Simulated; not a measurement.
# Al2H8Na2, r2SCAN: a self-consistent calculation at fixed positions

Program: an electronic-structure code (development build), plane waves with its own PAW datasets. The cell is strained, with displaced atoms. It was generated, and needn't be a real material.

## Input

Lengths are in Å, energies in eV and positions fractional. Keys for the starting density, mixing and convergence are left out.

```yaml
crystal:
  lattice:
    - [-0.154107, 5.149409, 0.033481]
    - [5.142051, -0.154107, -0.041092]
    - [2.5404, 2.459822, -5.740968]
  atoms:
    - { symbol: Al, position: [0.477402, 0.490799, 0.999936] }
    - { symbol: Al, position: [0.265286, 0.740885, 0.506405] }
    - { symbol: H, position: [0.326478, 0.897559, 0.627683] }
    - { symbol: H, position: [0.672557, 0.29752, 0.118793] }
    - { symbol: H, position: [0.006224, 0.433987, 0.690717] }
    - { symbol: H, position: [0.186392, 0.593013, 0.178011] }
    - { symbol: H, position: [0.391126, 0.35742, 0.855691] }
    - { symbol: H, position: [0.077418, 0.937399, 0.391686] }
    - { symbol: H, position: [0.722584, 0.802961, 0.825358] }
    - { symbol: H, position: [0.557362, 0.674295, 0.349057] }
    - { symbol: Na, position: [0.992714, 0.995276, 0.996295] }
    - { symbol: Na, position: [0.772172, 0.234614, 0.512034] }
kpoints:
  mp_grid: { grid: [4, 4, 3], shift: [0.5, 0.5, 0.5] }
magnetization:
  spin_polarized: false
scf:
  occupations: { method: cold, width: 0.0212 }
  lower_state_search: "off"
hamiltonian:
  pseudopotentials: { kind: paw }
  xc: r2scan
basis:
  ecutwfc: 500
```

## Result

- Free energy: -4187.2077 eV per cell, -348.9340 eV per atom (its zero depends on the PAW datasets)
- Energy extrapolated to zero smearing: -4187.2077 eV per cell
- Valence electrons: 32
- k-points at the start of the run: 24
- Spin: not polarised

Electrons near each atom are the smooth valence density's integral over a sphere (radii in Å: Al 1.40, H 0.66, Na 1.40). The spheres may overlap, only waves up to 11 Å⁻¹ are summed, and the values aren't ionic charges.

| Atom | Electrons |
|---|---|
| Al 1 | 2.34 |
| Al 2 | 2.57 |
| H 3 | 0.78 |
| H 4 | 0.69 |
| H 5 | 0.68 |
| H 6 | 0.65 |
| H 7 | 0.73 |
| H 8 | 0.71 |
| H 9 | 0.69 |
| H 10 | 0.69 |
| Na 11 | 8.17 |
| Na 12 | 8.16 |

Long-wave Fourier components of the smooth valence density, as the integral over the cell of the density times exp(-iG·r), in electrons:

| h k l | d, Å | Re | Im |
|---|---|---|---|
| 0 0 1 | 5.736 | -0.18 | 1.18 |
| 1 0 0 | 4.714 | 6.64 | 5.59 |
| 0 1 1 | 4.714 | 5.09 | 5.22 |
| 1 0 1 | 4.671 | 3.91 | -4.61 |
| 0 1 0 | 4.660 | 5.85 | -4.81 |
| 1 -1 0 | 3.747 | 0.09 | 2.02 |
| 1 1 1 | 3.530 | 0.00 | 1.34 |
| 1 -1 -1 | 3.167 | 15.0 | -1.22 |
| 1 -1 1 | 3.108 | 14.0 | -1.52 |
| 0 1 2 | 3.090 | 5.86 | -5.56 |
| 1 0 -1 | 3.087 | 4.98 | -5.19 |
| 1 0 2 | 3.051 | 7.16 | 5.73 |
| 0 1 -1 | 3.045 | 3.49 | 4.62 |
| 1 1 2 | 3.009 | 14.8 | -0.99 |

This state isn't known to be the ground state.
